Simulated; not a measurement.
# Pt4Pb2, PBE: a self-consistent calculation at fixed positions

Program: an electronic-structure code (development build), plane waves with its own PAW datasets. The cell is a known structure type with other elements put in, then strained and with its atoms displaced. It was generated, and needn't be a real material.

## Input

Lengths are in Å, energies in eV and positions fractional. Keys for the starting density, mixing and convergence are left out.

```yaml
crystal:
  lattice:
    - [0.0903, 4.134165, 4.190833]
    - [3.866197, 0.267862, 4.013271]
    - [3.999083, 4.089488, 0.134977]
  atoms:
    - { symbol: Pt, position: [0.57517, 0.585801, 0.715985] }
    - { symbol: Pt, position: [0.129331, 0.601618, 0.635114] }
    - { symbol: Pt, position: [0.643735, 0.628733, 0.102207] }
    - { symbol: Pt, position: [0.651244, 0.143885, 0.586554] }
    - { symbol: Pb, position: [0.993708, 0.964385, 0.034321] }
    - { symbol: Pb, position: [0.252335, 0.210737, 0.311096] }
kpoints:
  mp_grid: { grid: [4, 4, 4], shift: [0.0, 0.0, 0.5] }
magnetization:
  spin_polarized: false
scf:
  occupations: { method: fermi_dirac }
  lower_state_search: "off"
hamiltonian:
  pseudopotentials: { kind: paw }
  xc: pbe
basis:
  ecutwfc: 420
```

## Result

- Free energy: -73905.0918 eV per cell, -12317.5153 eV per atom (its zero depends on the PAW datasets)
- Energy extrapolated to zero smearing: -73905.0356 eV per cell
- Valence electrons: 100
- k-points at the start of the run: 32
- Spin: not polarised

Electrons near each atom are the smooth valence density's integral over a sphere (radii in Å: Pt 1.40, Pb 1.40). The spheres may overlap, only waves up to 11 Å⁻¹ are summed, and the values aren't ionic charges.

| Atom | Electrons |
|---|---|
| Pt 1 | 16.89 |
| Pt 2 | 16.89 |
| Pt 3 | 16.93 |
| Pt 4 | 16.95 |
| Pb 5 | 11.91 |
| Pb 6 | 11.91 |

Long-wave Fourier components of the smooth valence density, as its integral over the cell times exp(-iG·r), in electrons:

| h k l | d, Å | Re | Im |
|---|---|---|---|
| 1 1 1 | 4.764 | -8.19 | -9.98 |
| 1 0 0 | 4.618 | -10.0 | 9.15 |
| 0 0 1 | 4.561 | -7.08 | 11.8 |
| 0 1 0 | 4.356 | -12.1 | 7.17 |
| 1 1 0 | 4.025 | 7.34 | 1.87 |
| 1 0 1 | 3.964 | -0.94 | 2.42 |
| 0 1 1 | 3.883 | -6.23 | 1.90 |
| 2 1 1 | 2.942 | 14.5 | -7.46 |
| 1 1 2 | 2.857 | 14.6 | 1.42 |
| 1 0 -1 | 2.814 | 8.86 | 10.4 |
| 1 2 1 | 2.775 | 13.5 | 3.58 |
| 0 1 -1 | 2.720 | 8.79 | 21.1 |
| 1 -1 0 | 2.697 | 12.9 | -1.04 |
| 2 1 2 | 2.479 | 13.1 | -20.0 |

This state isn't known to be the ground state.
